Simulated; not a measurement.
# Al8Fe2O2, a composed functional: a self-consistent calculation at fixed positions

Program: an electronic-structure code (development build), plane waves with its own PAW datasets. The cell is a known structure type with other elements put in, at an estimated volume. It was generated, and needn't be a real material.

## Input

Lengths are in Å, energies in eV and positions fractional. Keys for the starting density, mixing and convergence are left out.

```yaml
crystal:
  lattice:
    - [3.752312, 0.0, 0.0]
    - [1.876156, -7.181664, 0.0]
    - [0.0, 0.0, -6.017106]
  atoms:
    - { symbol: Al, position: [0.314, 0.372, 0.946] }
    - { symbol: Al, position: [0.686, 0.628, 0.446] }
    - { symbol: Al, position: [0.686, 0.628, 0.054] }
    - { symbol: Al, position: [0.314, 0.372, 0.554] }
    - { symbol: Fe, position: [0.121, 0.758, 0.75] }
    - { symbol: Fe, position: [0.879, 0.242, 0.25] }
    - { symbol: Al, position: [0.5, 0.0, 0.0] }
    - { symbol: Al, position: [0.5, 0.0, 0.5] }
    - { symbol: Al, position: [0.943, 0.114, 0.75] }
    - { symbol: Al, position: [0.057, 0.886, 0.25] }
    - { symbol: O, position: [0.772, 0.456, 0.75] }
    - { symbol: O, position: [0.228, 0.544, 0.25] }
kpoints:
  mp_grid: { grid: [5, 3, 3], shift: [0.0, 0.5, 0.5] }
magnetization:
  spin_polarized: false
scf:
  occupations: { method: fermi_dirac }
  lower_state_search: "off"
hamiltonian:
  pseudopotentials: { kind: paw }
  xc: { exchange: r2scan, correlation: pbe }
basis:
  ecutwfc: 500
```

## Result

- Free energy: -14422.4417 eV per cell, -1201.8701 eV per atom (its zero depends on the PAW datasets)
- Energy extrapolated to zero smearing: -14422.3408 eV per cell
- Valence electrons: 68
- k-points at the start of the run: 16
- Spin: not polarised

Electrons near each atom are the smooth valence density's integral over a sphere (radii in Å: Al 1.40, Fe 1.40, O 0.95). The spheres may overlap, only waves up to 11 Å⁻¹ are summed, and the values aren't ionic charges.

| Atom | Electrons |
|---|---|
| Al 1 | 2.27 |
| Al 2 | 2.27 |
| Al 3 | 2.27 |
| Al 4 | 2.27 |
| Fe 5 | 15.48 |
| Fe 6 | 15.48 |
| Al 7 | 2.27 |
| Al 8 | 2.27 |
| Al 9 | 2.31 |
| Al 10 | 2.31 |
| O 11 | 5.65 |
| O 12 | 5.65 |

Long-wave Fourier components of the smooth valence density, as its integral over the cell times exp(-iG·r), in electrons:

| h k l | d, Å | Re | Im |
|---|---|---|---|
| 0 1 0 | 7.182 | -7.59 | 0.00 |
| 0 1 1 | 4.612 | -21.3 | 0.00 |
| 0 1 -1 | 4.612 | 21.3 | 0.00 |
| 1 0 0 | 3.631 | 18.1 | 0.00 |
| 1 1 0 | 3.631 | 18.1 | 0.00 |
| 0 2 0 | 3.591 | -15.0 | 0.00 |
| 1 0 1 | 3.108 | 7.65 | 0.00 |
| 1 0 -1 | 3.108 | -7.65 | 0.00 |
| 1 1 1 | 3.108 | -7.65 | 0.00 |
| 1 1 -1 | 3.108 | 7.65 | 0.00 |
| 0 2 1 | 3.083 | -6.73 | 0.00 |
| 0 2 -1 | 3.083 | 6.73 | 0.00 |
| 0 0 2 | 3.009 | -30.4 | 0.00 |
| 1 2 0 | 2.953 | -17.1 | 0.00 |

This state isn't known to be the ground state.
